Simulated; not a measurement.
# F6Pt, r2SCAN: a self-consistent calculation at fixed positions

Program: an electronic-structure code (development build), plane waves with its own PAW datasets. The cell is a crystal's, with a point defect. It was generated, and needn't be a real material. It carries a charge of +2 e.

## Input

Lengths are in Å, energies in eV and positions fractional. Keys for the starting density, mixing and convergence are left out.

```yaml
crystal:
  lattice:
    - [5.057377, 0.187706, -0.020449]
    - [-2.36613, 4.207958, -0.030385]
    - [-2.493416, 1.296711, 4.68599]
  atoms:
    - { symbol: F, position: [0.233204, 0.097974, 0.771291] }
    - { symbol: F, position: [0.884593, 0.375725, 0.739954] }
    - { symbol: F, position: [0.630642, 0.749813, 0.745103] }
    - { symbol: F, position: [0.755737, 0.887174, 0.230153] }
    - { symbol: F, position: [0.113, 0.608291, 0.269407] }
    - { symbol: F, position: [0.406058, 0.246381, 0.266397] }
    - { symbol: Pt, position: [0.014359, 0.035033, 0.023732] }
kpoints:
  mp_grid: { grid: [4, 4, 4], shift: [0.0, 0.5, 0.0] }
magnetization:
  spin_polarized: false
scf:
  occupations: { method: fermi_dirac, width: 0.0111 }
  lower_state_search: "off"
hamiltonian:
  pseudopotentials: { kind: paw }
  xc: r2scan
total_charge: 2
basis:
  ecutwfc: 500
```

## Result

- Free energy: -17383.6244 eV per cell, -2483.3749 eV per atom (its zero depends on the PAW datasets)
- Energy extrapolated to zero smearing: -17383.6217 eV per cell
- Valence electrons: 58
- k-points at the start of the run: 32
- Spin: not polarised

Electrons near each atom are the smooth valence density's integral over a sphere (radii in Å: F 0.96, Pt 1.40). The spheres may overlap, only waves up to 11 Å⁻¹ are summed, and the values aren't ionic charges.

| Atom | Electrons |
|---|---|
| F 1 | 6.41 |
| F 2 | 6.48 |
| F 3 | 6.33 |
| F 4 | 6.51 |
| F 5 | 6.38 |
| F 6 | 6.43 |
| Pt 7 | 17.03 |

Long-wave Fourier components of the smooth valence density, as the integral over the cell of the density times exp(-iG·r), in electrons:

| h k l | d, Å | Re | Im |
|---|---|---|---|
| 0 0 1 | 4.689 | 13.1 | -1.93 |
| 1 0 0 | 4.266 | 13.8 | -0.05 |
| 0 1 0 | 4.127 | 13.1 | -2.75 |
| 1 -1 -1 | 4.034 | 14.3 | 2.65 |
| 1 0 -1 | 3.818 | 15.7 | -0.10 |
| 0 1 1 | 3.635 | 16.2 | -3.45 |
| 1 -1 0 | 3.620 | 15.2 | 1.00 |
| 1 0 1 | 2.750 | 6.04 | -0.89 |
| 0 1 -1 | 2.745 | 8.35 | -0.96 |
| 1 -1 -2 | 2.696 | 2.63 | 4.48 |
| 1 1 0 | 2.573 | -4.27 | -2.55 |
| 2 -1 -1 | 2.523 | -5.40 | 1.65 |
| 1 -2 -1 | 2.413 | -6.14 | 5.05 |
| 1 0 -2 | 2.402 | 3.26 | 0.80 |

This state isn't known to be the ground state.
